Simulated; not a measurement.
# Si2Ni4, a composed functional: a self-consistent calculation at fixed positions

Program: an electronic-structure code (development build), plane waves with its own PAW datasets. The cell is strained, with displaced atoms. It was generated, and needn't be a real material.

## Input

Lengths are in Å, energies in eV and positions fractional. Keys for the starting density, mixing and convergence are left out.

```yaml
crystal:
  lattice:
    - [1.94298, 3.417444, 0.132209]
    - [-1.949613, 3.421274, 0.154758]
    - [-0.029086, 0.213709, 4.912902]
  atoms:
    - { symbol: Si, position: [0.291728, 0.308498, 0.807086] }
    - { symbol: Si, position: [0.678318, 0.676889, 0.2702] }
    - { symbol: Ni, position: [0.971931, 0.980548, 0.991791] }
    - { symbol: Ni, position: [0.034111, 0.955414, 0.532238] }
    - { symbol: Ni, position: [0.324097, 0.233151, 0.280718] }
    - { symbol: Ni, position: [0.66712, 0.699903, 0.762171] }
kpoints:
  mp_grid: { grid: [4, 4, 2], shift: [0, 0, 0] }
magnetization:
  spin_polarized: false
scf:
  occupations: { method: cold, width: 0.0182 }
hamiltonian:
  pseudopotentials: { kind: paw }
  xc:
    exchange: hjs_pbesol
    correlation: pbesol
    exx: { coeff: 0.17, omega: 0.231 }
basis:
  ecutwfc: 420
```

## Result

The hybrid ran on the mesh above. Its free energy and density were then corrected to a 5×5×4 mesh, by adding the change that a PBEsol run showed between the two meshes.

- Free energy: -24492.2532 eV per cell, -4082.0422 eV per atom (its zero depends on the PAW datasets)
- Valence electrons: 80
- k-points at the start of the run: 20
- Spin: not polarised

Electrons near each atom are the smooth valence density's integral over a sphere (radii in Å: Si 1.40, Ni 1.38). The spheres may overlap, only waves up to 11 Å⁻¹ are summed, and the values aren't ionic charges.

| Atom | Electrons |
|---|---|
| Si 1 | 4.08 |
| Si 2 | 4.24 |
| Ni 3 | 18.22 |
| Ni 4 | 18.15 |
| Ni 5 | 18.53 |
| Ni 6 | 18.48 |

Long-wave Fourier components of the smooth valence density, as its integral over the cell times exp(-iG·r), in electrons:

| h k l | d, Å | Re | Im |
|---|---|---|---|
| 0 0 1 | 4.899 | -1.00 | 4.19 |
| 1 1 0 | 3.410 | 2.88 | -0.73 |
| 0 1 0 | 3.382 | 24.2 | 5.09 |
| 1 0 0 | 3.379 | 13.7 | -1.02 |
| 1 1 1 | 2.918 | 14.2 | 8.38 |
| 0 1 1 | 2.854 | -24.9 | -1.11 |
| 1 0 1 | 2.824 | -20.2 | 10.6 |
| 1 0 -1 | 2.741 | 21.9 | 5.07 |
| 0 1 -1 | 2.718 | 24.5 | 3.27 |
| 1 1 -1 | 2.693 | -11.5 | -4.76 |
| 0 0 2 | 2.450 | -0.87 | 3.37 |
| 1 1 2 | 2.075 | 36.7 | 0.06 |
| 0 1 2 | 2.035 | 25.5 | 0.78 |
| 1 0 2 | 2.014 | 30.5 | -6.13 |

This state isn't known to be the ground state.
